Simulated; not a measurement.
# Cu2Ag2Se2Au, PBE: a self-consistent calculation at fixed positions

Program: an electronic-structure code (development build), plane waves with its own PAW datasets. The cell is a crystal's, with a point defect. It was generated, and needn't be a real material.

## Input

Lengths are in Å, energies in eV and positions fractional. Keys for the starting density, mixing and convergence are left out.

```yaml
crystal:
  lattice:
    - [4.261847, 0.027738, 0.041098]
    - [0.027501, 4.286494, -0.054599]
    - [0.063174, -0.084649, 6.851517]
  atoms:
    - { symbol: Cu, position: [0.230267, 0.760267, 0.098065] }
    - { symbol: Cu, position: [0.756475, 0.262789, 0.893314] }
    - { symbol: Ag, position: [0.253738, 0.245538, 0.452269] }
    - { symbol: Ag, position: [0.752965, 0.754632, 0.553386] }
    - { symbol: Se, position: [0.240288, 0.252965, 0.871248] }
    - { symbol: Se, position: [0.750283, 0.759411, 0.128806] }
    - { symbol: Au, position: [0.195131, 0.813155, 0.787322] }
kpoints:
  mp_grid: { grid: [4, 4, 3], shift: [0.0, 0.0, 0.0] }
magnetization:
  spin_polarized: false
scf:
  occupations: { method: fermi_dirac }
  lower_state_search: "off"
hamiltonian:
  pseudopotentials: { kind: paw }
  xc: pbe
basis:
  ecutwfc: 420
```

## Result

- Free energy: -52511.3388 eV per cell, -7501.6198 eV per atom (its zero depends on the PAW datasets)
- Energy extrapolated to zero smearing: -52511.2895 eV per cell
- Valence electrons: 127
- k-points at the start of the run: 26
- Spin: not polarised

Electrons near each atom are the smooth valence density's integral over a sphere (radii in Å: Cu 1.40, Ag 1.40, Se 1.40, Au 1.40). The spheres may overlap, only waves up to 11 Å⁻¹ are summed, and the values aren't ionic charges.

| Atom | Electrons |
|---|---|
| Cu 1 | 19.53 |
| Cu 2 | 19.05 |
| Ag 3 | 17.89 |
| Ag 4 | 18.07 |
| Se 5 | 16.66 |
| Se 6 | 15.45 |
| Au 7 | 18.82 |

Long-wave Fourier components of the smooth valence density, as its integral over the cell times exp(-iG·r), in electrons:

| h k l | d, Å | Re | Im |
|---|---|---|---|
| 0 0 1 | 6.849 | 19.8 | 17.9 |
| 0 1 0 | 4.285 | 6.85 | 13.6 |
| 1 0 0 | 4.261 | 8.43 | -13.6 |
| 0 1 -1 | 3.675 | -14.7 | 0.50 |
| 1 0 1 | 3.649 | 6.03 | 1.26 |
| 0 1 1 | 3.592 | 15.9 | 6.57 |
| 1 0 -1 | 3.587 | 1.53 | -7.48 |
| 0 0 2 | 3.425 | 18.1 | 5.44 |
| 1 1 0 | 3.042 | -6.42 | -0.79 |
| 1 -1 0 | 3.002 | 9.49 | -10.3 |
| 1 1 -1 | 2.784 | 30.6 | -11.9 |
| 1 -1 1 | 2.781 | -26.9 | -10.9 |
| 1 1 1 | 2.776 | 35.9 | 9.54 |
| 1 -1 -1 | 2.718 | -37.4 | 5.13 |

This state isn't known to be the ground state.
